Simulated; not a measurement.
# Li4Mn2O8Si2, a composed functional: a self-consistent calculation at fixed positions

Program: an electronic-structure code (development build), plane waves with its own PAW datasets. The cell is a crystal's, with a point defect. It was generated, and needn't be a real material.

## Input

Lengths are in Å, energies in eV and positions fractional. Keys for the starting density, mixing and convergence are left out.

```yaml
crystal:
  lattice:
    - [6.042673, -0.084272, 0.081863]
    - [-0.07165, 5.506989, 0.020616]
    - [0.064425, 0.019082, 5.09849]
  atoms:
    - { symbol: Li, position: [0.745594, 0.807128, 0.991084] }
    - { symbol: Li, position: [0.773933, 0.192445, 0.508562] }
    - { symbol: Li, position: [0.272747, 0.816807, 0.933232] }
    - { symbol: Li, position: [0.245082, 0.147565, 0.470735] }
    - { symbol: Mn, position: [0.495762, 0.294645, 0.047882] }
    - { symbol: Mn, position: [0.034921, 0.686985, 0.509536] }
    - { symbol: O, position: [0.969379, 0.317299, 0.978257] }
    - { symbol: Si, position: [0.528289, 0.676201, 0.500973] }
    - { symbol: O, position: [0.46459, 0.655123, 0.134329] }
    - { symbol: O, position: [0.995731, 0.352657, 0.633606] }
    - { symbol: O, position: [0.482574, 0.37213, 0.631102] }
    - { symbol: Si, position: [0.004259, 0.609424, 0.076165] }
    - { symbol: O, position: [0.777034, 0.208264, 0.112302] }
    - { symbol: O, position: [0.714737, 0.810779, 0.59923] }
    - { symbol: O, position: [0.233896, 0.214031, 0.112265] }
    - { symbol: O, position: [0.322486, 0.786436, 0.592236] }
kpoints:
  mp_grid: { grid: [3, 3, 4], shift: [0.5, 0.0, 0.5] }
magnetization:
  spin_polarized: false
scf:
  occupations: { method: fermi_dirac, width: 0.0979 }
  lower_state_search: "off"
hamiltonian:
  pseudopotentials: { kind: paw }
  xc: { exchange: rpbe, correlation: pbe }
basis:
  ecutwfc: 420
```

## Result

- Free energy: -14452.8565 eV per cell, -903.3035 eV per atom (its zero depends on the PAW datasets)
- Energy extrapolated to zero smearing: -14452.6500 eV per cell
- Valence electrons: 98
- k-points at the start of the run: 18
- Spin: not polarised

Electrons near each atom are the smooth valence density's integral over a sphere (radii in Å: Li 1.40, Mn 1.40, O 0.95, Si 1.40). The spheres may overlap, only waves up to 11 Å⁻¹ are summed, and the values aren't ionic charges.

| Atom | Electrons |
|---|---|
| Li 1 | 3.47 |
| Li 2 | 3.79 |
| Li 3 | 4.20 |
| Li 4 | 3.41 |
| Mn 5 | 15.65 |
| Mn 6 | 14.97 |
| O 7 | 5.80 |
| Si 8 | 7.73 |
| O 9 | 5.68 |
| O 10 | 5.60 |
| O 11 | 5.68 |
| Si 12 | 4.20 |
| O 13 | 5.78 |
| O 14 | 5.99 |
| O 15 | 5.71 |
| O 16 | 6.06 |

Long-wave Fourier components of the smooth valence density, as its integral over the cell times exp(-iG·r), in electrons:

| h k l | d, Å | Re | Im |
|---|---|---|---|
| 1 0 0 | 6.040 | -2.31 | -3.24 |
| 0 1 0 | 5.505 | -14.5 | -4.96 |
| 0 0 1 | 5.097 | -0.25 | 0.44 |
| 1 -1 0 | 4.125 | -4.54 | -5.92 |
| 1 1 0 | 4.015 | 2.00 | 9.69 |
| 1 0 1 | 3.947 | -15.7 | 6.97 |
| 1 0 -1 | 3.846 | -13.9 | -2.51 |
| 0 1 1 | 3.755 | -6.24 | -27.1 |
| 0 1 -1 | 3.725 | 7.27 | -24.4 |
| 1 -1 1 | 3.225 | 5.16 | -1.84 |
| 1 1 1 | 3.190 | 6.57 | -6.47 |
| 1 -1 -1 | 3.188 | 9.35 | 5.20 |
| 1 1 -1 | 3.119 | 2.79 | -0.76 |
| 2 0 0 | 3.020 | 16.0 | 3.63 |

This state isn't known to be the ground state.
